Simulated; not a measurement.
# Os4Th2, a composed functional: a self-consistent calculation at fixed positions

Program: an electronic-structure code (development build), plane waves with its own PAW datasets. The cell matches entry 1523003 of the Crystallography Open Database, at 1.022 times its volume per atom.

## Input

Lengths are in Å, energies in eV and positions fractional. Keys for the starting density, mixing and convergence are left out.

```yaml
crystal:
  lattice:
    - [0.0, 3.886133, 3.886133]
    - [3.886133, 0.0, 3.886133]
    - [3.886133, 3.886133, 0.0]
  atoms:
    - { symbol: Os, position: [0.625, 0.625, 0.625] }
    - { symbol: Os, position: [0.125, 0.625, 0.625] }
    - { symbol: Os, position: [0.625, 0.625, 0.125] }
    - { symbol: Os, position: [0.625, 0.125, 0.625] }
    - { symbol: Th, position: [0.0, 0.0, 0.0] }
    - { symbol: Th, position: [0.25, 0.25, 0.25] }
kpoints:
  mp_grid: { grid: [4, 4, 4], shift: [0.0, 0.0, 0.0] }
magnetization:
  spin_polarized: false
scf:
  occupations: { method: fermi_dirac }
  lower_state_search: "off"
hamiltonian:
  pseudopotentials: { kind: paw }
  xc: { exchange: { rpw86: 0.63, rpbe: 0.37 }, correlation: pbesol }
basis:
  ecutwfc: 420
```

## Result

- Free energy: -72448.1442 eV per cell, -12074.6907 eV per atom (its zero depends on the PAW datasets)
- Energy extrapolated to zero smearing: -72448.0537 eV per cell
- Valence electrons: 88
- k-points at the start of the run: 8
- Spin: not polarised

Electrons near each atom are the smooth valence density's integral over a sphere (radii in Å: Os 1.40, Th 1.40). The spheres may overlap, only waves up to 11 Å⁻¹ are summed, and the values aren't ionic charges.

| Atom | Electrons |
|---|---|
| Os 1 | 14.92 |
| Os 2 | 14.92 |
| Os 3 | 14.92 |
| Os 4 | 14.92 |
| Th 5 | 8.70 |
| Th 6 | 8.70 |

Long-wave Fourier components of the smooth valence density, as its integral over the cell times exp(-iG·r), in electrons:

| h k l | d, Å | Re | Im |
|---|---|---|---|
| 0 0 1 | 4.487 | -10.4 | 10.4 |
| 0 1 0 | 4.487 | -10.4 | 10.4 |
| 1 0 0 | 4.487 | -10.4 | 10.4 |
| 1 1 1 | 4.487 | -10.4 | -10.4 |
| 0 1 -1 | 2.748 | 6.12 | 0.00 |
| 1 0 -1 | 2.748 | 6.12 | 0.00 |
| 1 1 2 | 2.748 | 6.12 | 0.00 |
| 1 2 1 | 2.748 | 6.12 | 0.00 |
| 1 -1 0 | 2.748 | 6.12 | 0.00 |
| 2 1 1 | 2.748 | 6.12 | 0.00 |
| 0 1 2 | 2.343 | 11.4 | 11.4 |
| 0 2 1 | 2.343 | 11.4 | 11.4 |
| 1 0 2 | 2.343 | 11.4 | 11.4 |
| 1 1 -1 | 2.343 | 11.4 | -11.4 |

This state isn't known to be the ground state.
